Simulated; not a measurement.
# Li4Si2O6, revPBE: a self-consistent calculation at fixed positions

Program: an electronic-structure code (development build), plane waves with its own PAW datasets. The cell is a slab in vacuum. It was generated, and needn't be a real material.

## Input

Lengths are in Å, energies in eV and positions fractional. Keys for the starting density, mixing and convergence are left out.

```yaml
crystal:
  lattice:
    - [5.325884, 0.0, 0.0]
    - [-2.994325, 6.801861, 0.0]
    - [0.0, 0.0, 14.855922]
  atoms:
    - { symbol: Li, position: [0.227599, 0.2888, 0.101174] }
    - { symbol: Li, position: [0.421125, 0.015841, 0.194819] }
    - { symbol: Li, position: [0.631835, 0.11361, 0.021109] }
    - { symbol: Li, position: [0.289511, 0.709934, 0.0568] }
    - { symbol: Si, position: [0.8259, 0.865828, 0.120548] }
    - { symbol: Si, position: [0.809736, 0.446415, 0.163744] }
    - { symbol: O, position: [0.090939, 0.052655, 0.169585] }
    - { symbol: O, position: [0.604048, 0.352481, 0.078542] }
    - { symbol: O, position: [0.569697, 0.901779, 0.10745] }
    - { symbol: O, position: [0.121038, 0.489165, 0.151771] }
    - { symbol: O, position: [0.766439, 0.671319, 0.199864] }
    - { symbol: O, position: [0.977652, 0.814881, 0.042514] }
kpoints:
  mp_grid: { grid: [4, 3, 1], shift: [0.5, 0.0, 0.0] }
magnetization:
  spin_polarized: false
scf:
  occupations: { method: methfessel_paxton, width: 0.0424 }
  lower_state_search: "off"
hamiltonian:
  pseudopotentials: { kind: paw }
  xc: revpbe
basis:
  ecutwfc: 420
```

## Result

- Free energy: -5516.8714 eV per cell, -459.7393 eV per atom (its zero depends on the PAW datasets)
- Energy extrapolated to zero smearing: -5516.8714 eV per cell
- Valence electrons: 56
- k-points at the start of the run: 6
- Spin: not polarised

Electrons near each atom are the smooth valence density's integral over a sphere (radii in Å: Li 1.40, Si 1.40, O 0.95). The spheres may overlap, only waves up to 11 Å⁻¹ are summed, and the values aren't ionic charges.

| Atom | Electrons |
|---|---|
| Li 1 | 3.54 |
| Li 2 | 3.10 |
| Li 3 | 2.83 |
| Li 4 | 3.40 |
| Si 5 | 7.50 |
| Si 6 | 5.54 |
| O 7 | 5.75 |
| O 8 | 5.75 |
| O 9 | 5.98 |
| O 10 | 5.79 |
| O 11 | 5.70 |
| O 12 | 5.81 |

Long-wave Fourier components of the smooth valence density, as its integral over the cell times exp(-iG·r), in electrons:

| h k l | d, Å | Re | Im |
|---|---|---|---|
| 0 0 1 | 14.856 | 37.4 | -35.7 |
| 0 0 2 | 7.428 | 1.71 | -40.0 |
| 0 1 0 | 6.802 | 2.91 | 6.53 |
| 0 1 1 | 6.184 | 6.78 | 3.46 |
| 0 1 -1 | 6.184 | -0.81 | 4.41 |
| 1 -1 0 | 5.038 | 3.56 | -6.27 |
| 0 1 2 | 5.016 | 5.37 | -1.15 |
| 0 1 -2 | 5.016 | -0.04 | 1.38 |
| 0 0 3 | 4.952 | -16.8 | -18.6 |
| 1 0 0 | 4.875 | 3.77 | 5.15 |
| 1 -1 1 | 4.771 | -2.39 | -8.14 |
| 1 -1 -1 | 4.771 | 3.17 | -0.16 |
| 1 0 1 | 4.631 | 3.63 | -0.15 |
| 1 0 -1 | 4.631 | -1.49 | 6.84 |

This state isn't known to be the ground state.
